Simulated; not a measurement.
# Zr2Cr4O8, r2SCAN: a self-consistent calculation at fixed positions

Program: an electronic-structure code (development build), plane waves with its own PAW datasets. The cell is a known structure type with other elements put in, at an estimated volume. It was generated, and needn't be a real material.

## Input

Lengths are in Å, energies in eV and positions fractional. Keys for the starting density, mixing and convergence are left out.

```yaml
crystal:
  lattice:
    - [0.0, 4.184941, 4.184941]
    - [4.184941, 0.0, 4.184941]
    - [4.184941, 4.184941, 0.0]
  atoms:
    - { symbol: Zr, position: [0.125, 0.125, 0.125] }
    - { symbol: Zr, position: [0.875, 0.875, 0.875] }
    - { symbol: Cr, position: [0.5, 0.5, 0.5] }
    - { symbol: Cr, position: [0.0, 0.5, 0.5] }
    - { symbol: Cr, position: [0.5, 0.5, 0.0] }
    - { symbol: Cr, position: [0.5, 0.0, 0.5] }
    - { symbol: O, position: [0.2606, 0.2606, 0.2606] }
    - { symbol: O, position: [0.2818, 0.7394, 0.7394] }
    - { symbol: O, position: [0.2606, 0.2606, 0.7182] }
    - { symbol: O, position: [0.7394, 0.2818, 0.7394] }
    - { symbol: O, position: [0.7182, 0.2606, 0.2606] }
    - { symbol: O, position: [0.7394, 0.7394, 0.7394] }
    - { symbol: O, position: [0.2606, 0.7182, 0.2606] }
    - { symbol: O, position: [0.7394, 0.7394, 0.2818] }
kpoints:
  mp_grid: { grid: [4, 4, 4], shift: [0.0, 0.0, 0.0] }
magnetization:
  spin_polarized: false
scf:
  occupations: { method: gaussian, width: 0.247 }
  lower_state_search: "off"
hamiltonian:
  pseudopotentials: { kind: paw }
  xc: r2scan
basis:
  ecutwfc: 500
```

## Result

- Free energy: -26475.6822 eV per cell, -1891.1202 eV per atom (its zero depends on the PAW datasets)
- Energy extrapolated to zero smearing: -26475.4606 eV per cell
- Valence electrons: 128
- k-points at the start of the run: 8
- Spin: not polarised

Electrons near each atom are the smooth valence density's integral over a sphere (radii in Å: Zr 1.40, Cr 1.40, O 0.95). The spheres may overlap, only waves up to 11 Å⁻¹ are summed, and the values aren't ionic charges.

| Atom | Electrons |
|---|---|
| Zr 1 | 10.82 |
| Zr 2 | 10.82 |
| Cr 3 | 14.16 |
| Cr 4 | 14.16 |
| Cr 5 | 14.16 |
| Cr 6 | 14.16 |
| O 7 | 5.87 |
| O 8 | 5.87 |
| O 9 | 5.87 |
| O 10 | 5.87 |
| O 11 | 5.87 |
| O 12 | 5.87 |
| O 13 | 5.87 |
| O 14 | 5.87 |

Long-wave Fourier components of the smooth valence density, as its integral over the cell times exp(-iG·r), in electrons:

| h k l | d, Å | Re | Im |
|---|---|---|---|
| 0 0 1 | 4.832 | -15.5 | 0.00 |
| 0 1 0 | 4.832 | -15.5 | 0.00 |
| 1 0 0 | 4.832 | -15.5 | 0.00 |
| 1 1 1 | 4.832 | 15.5 | 0.00 |
| 0 1 -1 | 2.959 | 12.2 | 0.00 |
| 1 0 -1 | 2.959 | 12.2 | 0.00 |
| 1 1 2 | 2.959 | -12.2 | 0.00 |
| 1 2 1 | 2.959 | -12.2 | 0.00 |
| 1 -1 0 | 2.959 | 12.2 | 0.00 |
| 2 1 1 | 2.959 | -12.2 | 0.00 |
| 0 1 2 | 2.524 | -22.4 | 0.00 |
| 0 2 1 | 2.524 | -22.4 | 0.00 |
| 1 0 2 | 2.524 | -22.4 | 0.00 |
| 1 1 -1 | 2.524 | 22.4 | 0.00 |

This state isn't known to be the ground state.
